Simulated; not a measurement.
# Cu2K2Li4F4, r2SCAN: a self-consistent calculation at fixed positions

Program: an electronic-structure code (development build), plane waves with its own PAW datasets. The cell is a known structure type with other elements put in, at an estimated volume. It was generated, and needn't be a real material.

## Input

Lengths are in Å, energies in eV and positions fractional. Keys for the starting density, mixing and convergence are left out.

```yaml
crystal:
  lattice:
    - [2.0774361, 6.23230831, -5.22887826]
    - [4.1548722, 0.0, 0.0]
    - [-2.0774361, 2.0774361, 5.22887826]
  atoms:
    - { symbol: Cu, position: [0.0, 0.0, 0.0], spin: 1.0 }
    - { symbol: Cu, position: [0.5, 0.0, 0.5], spin: 1.0 }
    - { symbol: K, position: [0.2095, 0.581, 0.3715] }
    - { symbol: K, position: [0.7095, 0.581, 0.8715] }
    - { symbol: Li, position: [0.367, 0.766, 0.899] }
    - { symbol: Li, position: [0.867, 0.766, 0.399] }
    - { symbol: Li, position: [0.117, 0.266, 0.649] }
    - { symbol: Li, position: [0.617, 0.266, 0.149] }
    - { symbol: F, position: [0.0835, 0.833, 0.7495] }
    - { symbol: F, position: [0.5835, 0.833, 0.2495] }
    - { symbol: F, position: [0.4205, 0.159, 0.7385] }
    - { symbol: F, position: [0.9205, 0.159, 0.2385] }
kpoints:
  mp_grid: { grid: [3, 5, 4], shift: [0.0, 0.5, 0.5] }
magnetization:
  spin_polarized: true
scf:
  occupations: { method: methfessel_paxton, width: 0.0335 }
hamiltonian:
  pseudopotentials: { kind: paw }
  xc: r2scan
basis:
  ecutwfc: 500
```

## Result

- Free energy: -20406.2682 eV per cell, -1700.5223 eV per atom (its zero depends on the PAW datasets)
- Energy extrapolated to zero smearing: -20406.2682 eV per cell
- Valence electrons: 96
- k-points at the start of the run: 30
- Spin: collinear, with every site's spin moment under 0.01 μB

Electrons near each atom are the smooth valence density's integral over a sphere (radii in Å: Cu 1.40, K 1.40, Li 1.40, F 0.96). The spheres may overlap, only waves up to 11 Å⁻¹ are summed, and the values aren't ionic charges.

| Atom | Electrons |
|---|---|
| Cu 1 | 19.87 |
| Cu 2 | 19.87 |
| K 3 | 7.97 |
| K 4 | 7.97 |
| Li 5 | 2.59 |
| Li 6 | 2.59 |
| Li 7 | 2.59 |
| Li 8 | 2.59 |
| F 9 | 6.80 |
| F 10 | 6.80 |
| F 11 | 6.84 |
| F 12 | 6.84 |

Long-wave Fourier components of the smooth valence density, as its integral over the cell times exp(-iG·r), in electrons:

| h k l | d, Å | Re | Im |
|---|---|---|---|
| 1 0 -1 | 5.229 | 21.2 | 10.4 |
| 2 0 0 | 3.861 | 33.8 | -6.11 |
| 1 0 1 | 3.861 | 33.8 | 6.11 |
| 0 1 0 | 3.861 | 33.8 | 6.11 |
| 1 1 -1 | 3.861 | 33.8 | -6.11 |
| 1 -1 1 | 2.938 | 53.1 | 0.00 |
| 2 1 0 | 2.938 | 53.1 | 0.00 |
| 3 0 -1 | 2.671 | 6.97 | -7.26 |
| 0 0 2 | 2.671 | 6.98 | 7.26 |
| 1 -1 -1 | 2.671 | 6.98 | -7.26 |
| 2 1 -2 | 2.671 | 6.97 | -7.26 |
| 2 0 -2 | 2.614 | 18.3 | 11.7 |
| 2 -1 0 | 2.561 | 28.5 | 9.13 |
| 3 1 -1 | 2.561 | 28.5 | 9.13 |

This state isn't known to be the ground state.
